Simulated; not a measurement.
# MoP, r2SCAN: a self-consistent calculation at fixed positions

Program: an electronic-structure code (development build), plane waves with its own PAW datasets. The cell matches entry 1539074 of the Crystallography Open Database, at 1.045 times its volume per atom.

## Input

Lengths are in Å, energies in eV and positions fractional. Keys for the starting density, mixing and convergence are left out.

```yaml
crystal:
  lattice:
    - [3.270345, 0.0, 0.0]
    - [-1.635173, 2.832202, 0.0]
    - [0.0, 0.0, 3.237875]
  atoms:
    - { symbol: Mo, position: [0.0, 0.0, 0.0] }
    - { symbol: P, position: [0.3333, 0.6667, 0.5] }
kpoints:
  mp_grid: { grid: [6, 6, 6], shift: [0.0, 0.0, 0.5] }
magnetization:
  spin_polarized: false
scf:
  occupations: { method: fermi_dirac }
  lower_state_search: "off"
hamiltonian:
  pseudopotentials: { kind: paw }
  xc: r2scan
basis:
  ecutwfc: 500
```

## Result

- Free energy: -5728.1398 eV per cell, -2864.0699 eV per atom (its zero depends on the PAW datasets)
- Energy extrapolated to zero smearing: -5728.1221 eV per cell
- Valence electrons: 19
- k-points at the start of the run: 39
- Spin: not polarised

Electrons near each atom are the smooth valence density's integral over a sphere (radii in Å: Mo 1.40, P 1.39). The spheres may overlap, only waves up to 11 Å⁻¹ are summed, and the values aren't ionic charges.

| Atom | Electrons |
|---|---|
| Mo 1 | 12.84 |
| P 2 | 5.09 |

Long-wave Fourier components of the smooth valence density, as its integral over the cell times exp(-iG·r), in electrons:

| h k l | d, Å | Re | Im |
|---|---|---|---|
| 0 0 1 | 3.238 | 6.27 | 0.00 |
| 1 -1 0 | 2.832 | 6.44 | 1.32 |
| 0 1 0 | 2.832 | 6.44 | 1.32 |
| 1 0 0 | 2.832 | 6.44 | -1.32 |
| 1 -1 1 | 2.132 | 5.08 | -0.45 |
| 1 -1 -1 | 2.132 | 5.08 | -0.45 |
| 0 1 1 | 2.132 | 5.08 | -0.45 |
| 0 1 -1 | 2.132 | 5.08 | -0.45 |
| 1 0 1 | 2.132 | 5.08 | 0.45 |
| 1 0 -1 | 2.132 | 5.08 | 0.45 |
| 1 -2 0 | 1.635 | 2.67 | 0.00 |
| 2 -1 0 | 1.635 | 2.67 | 0.00 |
| 1 1 0 | 1.635 | 2.67 | 0.00 |
| 0 0 2 | 1.619 | 2.48 | 0.00 |

This state isn't known to be the ground state.
